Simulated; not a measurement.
# SrSi, a composed functional: a self-consistent calculation at fixed positions

Program: an electronic-structure code (development build), plane waves with its own PAW datasets. The cell is a known structure type with other elements put in, at an estimated volume. It was generated, and needn't be a real material.

## Input

Lengths are in Å, energies in eV and positions fractional. Keys for the starting density, mixing and convergence are left out.

```yaml
crystal:
  lattice:
    - [0.0, 3.001407, 3.001407]
    - [3.001407, 0.0, 3.001407]
    - [3.001407, 3.001407, 0.0]
  atoms:
    - { symbol: Sr, position: [0.0, 0.0, 0.0] }
    - { symbol: Si, position: [0.5, 0.5, 0.5] }
kpoints:
  mp_grid: { grid: [5, 5, 5], shift: [0.0, 0.0, 0.0] }
magnetization:
  spin_polarized: false
scf:
  occupations: { method: fermi_dirac }
  lower_state_search: "off"
hamiltonian:
  pseudopotentials: { kind: paw }
  xc:
    exchange: { pbe: { weight: 1.0, kappa: 1.295, mu: 0.226 } }
    correlation: lda
basis:
  ecutwfc: 420
```

## Result

- Free energy: -4249.3338 eV per cell, -2124.6669 eV per atom (its zero depends on the PAW datasets)
- Energy extrapolated to zero smearing: -4249.2712 eV per cell
- Valence electrons: 14
- k-points at the start of the run: 10
- Spin: not polarised

Electrons near each atom are the smooth valence density's integral over a sphere (radii in Å: Sr 1.40, Si 1.40). The spheres may overlap, only waves up to 11 Å⁻¹ are summed, and the values aren't ionic charges.

| Atom | Electrons |
|---|---|
| Sr 1 | 8.18 |
| Si 2 | 3.18 |

Long-wave Fourier components of the smooth valence density, as its integral over the cell times exp(-iG·r), in electrons:

| h k l | d, Å | Re | Im |
|---|---|---|---|
| 1 1 1 | 3.466 | 3.85 | 0.00 |
| 0 0 1 | 3.466 | 3.85 | 0.00 |
| 0 1 0 | 3.466 | 3.85 | 0.00 |
| 1 0 0 | 3.466 | 3.85 | 0.00 |
| 0 1 1 | 3.001 | 5.75 | 0.00 |
| 1 0 1 | 3.001 | 5.75 | 0.00 |
| 1 1 0 | 3.001 | 5.75 | 0.00 |
| 1 1 2 | 2.122 | 2.82 | 0.00 |
| 1 -1 0 | 2.122 | 2.82 | 0.00 |
| 0 1 -1 | 2.122 | 2.82 | 0.00 |
| 1 0 -1 | 2.122 | 2.82 | 0.00 |
| 1 2 1 | 2.122 | 2.82 | 0.00 |
| 2 1 1 | 2.122 | 2.82 | 0.00 |
| 0 2 1 | 1.810 | 1.88 | 0.00 |

This state isn't known to be the ground state.
